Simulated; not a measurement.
# RuO2, LDA with spin-orbit coupling: a self-consistent calculation at fixed positions

Program: an electronic-structure code (development build), plane waves with its own PAW datasets. The cell is a crystal's, with a point defect. It was generated, and needn't be a real material.

## Input

Lengths are in Å, energies in eV and positions fractional. Keys for the starting density, mixing and convergence are left out.

```yaml
crystal:
  lattice:
    - [0.02483, 2.336255, 2.402573]
    - [2.39221, -0.002679, 2.430082]
    - [2.370821, 2.342375, 0.01871]
  atoms:
    - { symbol: Ru, position: [0.986975, 0.094317, 0.972548], spin: 2, spin_axis: [0.71135, 0.70282, 0.00561] }
    - { symbol: O, position: [0.25695, 0.286986, 0.160535] }
    - { symbol: O, position: [0.735321, 0.749909, 0.759221] }
kpoints:
  mp_grid: { grid: [7, 6, 7], shift: [0.0, 0.5, 0.0] }
magnetization:
  noncollinear: true
  spin_orbit: true
scf:
  occupations: { method: fermi_dirac, width: 0.0567 }
hamiltonian:
  pseudopotentials: { kind: paw_fr }
  xc: lda
basis:
  ecutwfc: 420
```

## Result

- Free energy: -6866.7611 eV per cell, -2288.9204 eV per atom (its zero depends on the PAW datasets)
- Energy extrapolated to zero smearing: -6866.7564 eV per cell
- Valence electrons: 28
- k-points at the start of the run: 294
- Spin: spinor wavefunctions, with every site's spin moment under 0.01 μB

Electrons near each atom are the smooth valence density's integral over a sphere (radii in Å: Ru 1.40, O 0.95). The spheres may overlap, only waves up to 11 Å⁻¹ are summed, and the values aren't ionic charges.

| Atom | Electrons |
|---|---|
| Ru 1 | 16.17 |
| O 2 | 5.81 |
| O 3 | 5.80 |

Long-wave Fourier components of the smooth valence density, as its integral over the cell times exp(-iG·r), in electrons:

| h k l | d, Å | Re | Im |
|---|---|---|---|
| 0 1 0 | 2.758 | 6.34 | -4.77 |
| 1 1 1 | 2.754 | 7.26 | -3.04 |
| 0 0 1 | 2.726 | 11.0 | 2.11 |
| 1 0 0 | 2.716 | 8.09 | 0.69 |
| 1 1 0 | 2.407 | -0.65 | -3.05 |
| 0 1 1 | 2.369 | -0.33 | -4.01 |
| 1 0 1 | 2.341 | 0.37 | -0.06 |
| 1 2 1 | 1.705 | 7.21 | -3.23 |
| 0 1 -1 | 1.681 | 6.82 | -4.32 |
| 2 1 1 | 1.675 | 8.41 | -0.21 |
| 1 0 -1 | 1.672 | 8.10 | -1.31 |
| 1 1 2 | 1.666 | 7.66 | 0.98 |
| 1 -1 0 | 1.664 | 7.57 | 3.14 |
| 1 2 0 | 1.454 | 2.29 | -2.81 |

This state isn't known to be the ground state.
